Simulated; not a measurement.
# Se3CrNb2, PBE: a self-consistent calculation at fixed positions

Program: an electronic-structure code (development build), plane waves with its own PAW datasets. The cell is a crystal's, with a point defect. It was generated, and needn't be a real material.

## Input

Lengths are in Å, energies in eV and positions fractional. Keys for the starting density, mixing and convergence are left out.

```yaml
crystal:
  lattice:
    - [0.076479, 3.518194, 0.007124]
    - [3.95737, -1.660537, 5.498815]
    - [3.237727, 0.055562, -5.633]
  atoms:
    - { symbol: Se, position: [0.644729, 0.242799, 0.94802] }
    - { symbol: Se, position: [0.35026, 0.765649, 0.00496] }
    - { symbol: Cr, position: [0.04546, 0.003642, 0.019659] }
    - { symbol: Se, position: [0.184087, 0.268251, 0.485914] }
    - { symbol: Nb, position: [0.295472, 0.511222, 0.328091] }
    - { symbol: Nb, position: [0.716386, 0.475485, 0.722038] }
kpoints:
  mp_grid: { grid: [5, 3, 3], shift: [0.5, 0.5, 0.5] }
magnetization:
  spin_polarized: false
scf:
  occupations: { method: fermi_dirac }
  lower_state_search: "off"
hamiltonian:
  pseudopotentials: { kind: paw }
  xc: pbe
basis:
  ecutwfc: 420
```

## Result

- Free energy: -28887.4357 eV per cell, -4814.5726 eV per atom (its zero depends on the PAW datasets)
- Energy extrapolated to zero smearing: -28887.2848 eV per cell
- Valence electrons: 88
- k-points at the start of the run: 23
- Spin: not polarised

Electrons near each atom are the smooth valence density's integral over a sphere (radii in Å: Se 1.40, Cr 1.40, Nb 1.40). The spheres may overlap, only waves up to 11 Å⁻¹ are summed, and the values aren't ionic charges.

| Atom | Electrons |
|---|---|
| Se 1 | 15.11 |
| Se 2 | 15.33 |
| Cr 3 | 13.47 |
| Se 4 | 15.66 |
| Nb 5 | 11.22 |
| Nb 6 | 11.57 |

Long-wave Fourier components of the smooth valence density, as its integral over the cell times exp(-iG·r), in electrons:

| h k l | d, Å | Re | Im |
|---|---|---|---|
| 0 1 0 | 6.202 | -8.69 | -15.6 |
| 0 0 1 | 5.927 | 18.9 | 2.51 |
| 0 1 -1 | 5.574 | 16.7 | 16.5 |
| 0 1 1 | 3.610 | 23.6 | 10.5 |
| 1 0 0 | 3.418 | -3.42 | -13.6 |
| 0 2 -1 | 3.373 | -3.57 | 1.40 |
| 1 -1 0 | 3.348 | 2.35 | 2.07 |
| 0 1 -2 | 3.239 | 11.7 | -2.36 |
| 1 -1 1 | 3.109 | -4.12 | -16.0 |
| 0 2 0 | 3.101 | -9.48 | 4.66 |
| 1 0 -1 | 3.071 | 9.68 | 11.8 |
| 0 0 2 | 2.964 | 29.0 | 8.67 |
| 1 0 1 | 2.862 | -22.5 | 4.93 |
| 0 2 -2 | 2.787 | -29.9 | 8.31 |

This state isn't known to be the ground state.
